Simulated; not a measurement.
# Gd2Mn2Si2, HSE06: a self-consistent calculation at fixed positions

Program: an electronic-structure code (development build), plane waves with its own PAW datasets. The cell is strained, with displaced atoms. It was generated, and needn't be a real material.

## Input

Lengths are in Å, energies in eV and positions fractional. Keys for the starting density, mixing and convergence are left out.

```yaml
crystal:
  lattice:
    - [4.072342, 0.011956, -0.005886]
    - [0.011956, 4.057545, 0.007092]
    - [-0.010495, 0.012644, 7.256071]
  atoms:
    - { symbol: Gd, position: [0.250473, 0.289526, 0.671118], spin: 7.0 }
    - { symbol: Gd, position: [0.725381, 0.753612, 0.347434], spin: 7.0 }
    - { symbol: Mn, position: [0.715246, 0.275844, 0.989428], spin: 4.5 }
    - { symbol: Mn, position: [0.245489, 0.825663, 0.019056], spin: 4.5 }
    - { symbol: Si, position: [0.313869, 0.24519, 0.251597] }
    - { symbol: Si, position: [0.751591, 0.732582, 0.751985] }
kpoints:
  mp_grid: { grid: [3, 3, 2], shift: [0, 0, 0] }
magnetization:
  spin_polarized: true
scf:
  occupations: { method: fermi_dirac }
hamiltonian:
  pseudopotentials: { kind: paw }
  xc: hse06
basis:
  ecutwfc: 420
```

## Result

The hybrid ran on the mesh above. Its free energy and density were then corrected to a 5×5×3 mesh, by adding the change that a PBE run showed between the two meshes.

- Free energy: -27740.9508 eV per cell, -4623.4918 eV per atom (its zero depends on the PAW datasets)
- Valence electrons: 74
- k-points at the start of the run: 10
- Spin: collinear
- Total spin moment of the cell: about 15.7 μB

Electrons near each atom are the smooth valence density's integral over a sphere (radii in Å: Gd 1.40, Mn 1.40, Si 1.40). The spheres may overlap, only waves up to 11 Å⁻¹ are summed, and the values aren't ionic charges. The spin moments are the program's own, from other spheres that don't overlap.

| Atom | Electrons | Spin moment, μB |
|---|---|---|
| Gd 1 | 15.79 | 7.21 |
| Gd 2 | 15.80 | 7.18 |
| Mn 3 | 14.21 | 4.11 |
| Mn 4 | 14.21 | -3.92 |
| Si 5 | 3.55 | -0.04 |
| Si 6 | 3.48 | -0.05 |

Long-wave Fourier components of the smooth valence density, as its integral over the cell times exp(-iG·r), in electrons:

| h k l | d, Å | Re | Im |
|---|---|---|---|
| 0 0 1 | 7.256 | 10.8 | 0.24 |
| 1 0 0 | 4.072 | -5.17 | -0.30 |
| 0 1 0 | 4.058 | 0.52 | -0.77 |
| 0 0 2 | 3.628 | 8.15 | 0.13 |
| 1 0 -1 | 3.556 | -15.8 | -3.33 |
| 1 0 1 | 3.547 | 13.6 | 0.67 |
| 0 1 1 | 3.547 | 22.9 | -6.24 |
| 0 1 -1 | 3.536 | -13.8 | 1.37 |
| 1 1 0 | 2.883 | -2.32 | -2.37 |
| 1 -1 0 | 2.866 | 3.11 | -4.99 |
| 1 0 -2 | 2.713 | 19.3 | 3.57 |
| 0 1 2 | 2.709 | -9.18 | 1.49 |
| 1 0 2 | 2.705 | -21.1 | 0.27 |
| 0 1 -2 | 2.700 | 17.2 | -0.14 |

This state isn't known to be the ground state.
